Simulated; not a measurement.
# F8La4Ag4, a composed functional: a self-consistent calculation at fixed positions

Program: an electronic-structure code (development build), plane waves with its own PAW datasets. The cell is a known structure type with other elements put in, then strained and with its atoms displaced. It was generated, and needn't be a real material.

## Input

Lengths are in Å, energies in eV and positions fractional. Keys for the starting density, mixing and convergence are left out.

```yaml
crystal:
  lattice:
    - [20.299076, 0.437744, 0.572206]
    - [0.083436, 3.791212, -0.124688]
    - [0.110735, -0.126597, 3.809084]
  atoms:
    - { symbol: F, position: [0.010981, 0.259153, 0.204216] }
    - { symbol: F, position: [0.49898, 0.739406, 0.65925] }
    - { symbol: F, position: [0.497835, 0.272578, 0.287483] }
    - { symbol: F, position: [0.994873, 0.752384, 0.732775] }
    - { symbol: La, position: [0.116072, 0.217949, 0.728037] }
    - { symbol: La, position: [0.387521, 0.7519, 0.264459] }
    - { symbol: La, position: [0.623789, 0.26628, 0.751988] }
    - { symbol: La, position: [0.898532, 0.726567, 0.222105] }
    - { symbol: Ag, position: [0.251208, 0.241268, 0.182947] }
    - { symbol: Ag, position: [0.249511, 0.789278, 0.741046] }
    - { symbol: Ag, position: [0.749072, 0.257085, 0.24482] }
    - { symbol: Ag, position: [0.753113, 0.744962, 0.756085] }
    - { symbol: F, position: [0.342875, 0.291251, 0.715225] }
    - { symbol: F, position: [0.166123, 0.749909, 0.185054] }
    - { symbol: F, position: [0.845556, 0.231271, 0.778393] }
    - { symbol: F, position: [0.665297, 0.795878, 0.277217] }
kpoints:
  mp_grid: { grid: [1, 5, 5], shift: [0.5, 0.0, 0.0] }
magnetization:
  spin_polarized: false
scf:
  occupations: { method: gaussian, width: 0.0165 }
  lower_state_search: "off"
hamiltonian:
  pseudopotentials: { kind: paw }
  xc: { exchange: rpw86, correlation: pbe }
basis:
  ecutwfc: 420
```

## Result

- Free energy: -62304.3888 eV per cell, -3894.0243 eV per atom (its zero depends on the PAW datasets)
- Energy extrapolated to zero smearing: -62304.3876 eV per cell
- Valence electrons: 176
- k-points at the start of the run: 13
- Spin: not polarised

Electrons near each atom are the smooth valence density's integral over a sphere (radii in Å: F 0.96, La 1.40, Ag 1.40). The spheres may overlap, only waves up to 11 Å⁻¹ are summed, and the values aren't ionic charges.

| Atom | Electrons |
|---|---|
| F 1 | 6.64 |
| F 2 | 6.61 |
| F 3 | 6.61 |
| F 4 | 6.64 |
| La 5 | 8.10 |
| La 6 | 8.05 |
| La 7 | 8.10 |
| La 8 | 8.05 |
| Ag 9 | 18.30 |
| Ag 10 | 18.32 |
| Ag 11 | 18.22 |
| Ag 12 | 18.21 |
| F 13 | 6.67 |
| F 14 | 6.67 |
| F 15 | 6.64 |
| F 16 | 6.67 |

Long-wave Fourier components of the smooth valence density, as its integral over the cell times exp(-iG·r), in electrons:

| h k l | d, Å | Re | Im |
|---|---|---|---|
| 1 0 0 | 20.258 | 1.00 | -0.69 |
| 2 0 0 | 10.129 | -51.7 | 0.69 |
| 3 0 0 | 6.753 | 1.83 | -0.73 |
| 4 0 0 | 5.064 | 48.3 | 4.84 |
| 5 0 0 | 4.051 | -1.66 | -1.16 |
| 0 0 1 | 3.798 | 3.30 | 1.16 |
| 0 1 0 | 3.782 | 2.46 | -0.37 |
| 1 0 1 | 3.774 | 9.71 | -1.84 |
| 1 1 0 | 3.749 | 1.71 | -3.24 |
| 1 0 -1 | 3.693 | 8.85 | -5.48 |
| 1 -1 0 | 3.687 | 2.04 | -4.16 |
| 2 0 1 | 3.628 | -11.6 | -2.83 |
| 2 1 0 | 3.598 | -6.17 | -2.47 |
| 2 -1 0 | 3.490 | -4.77 | -4.15 |

This state isn't known to be the ground state.
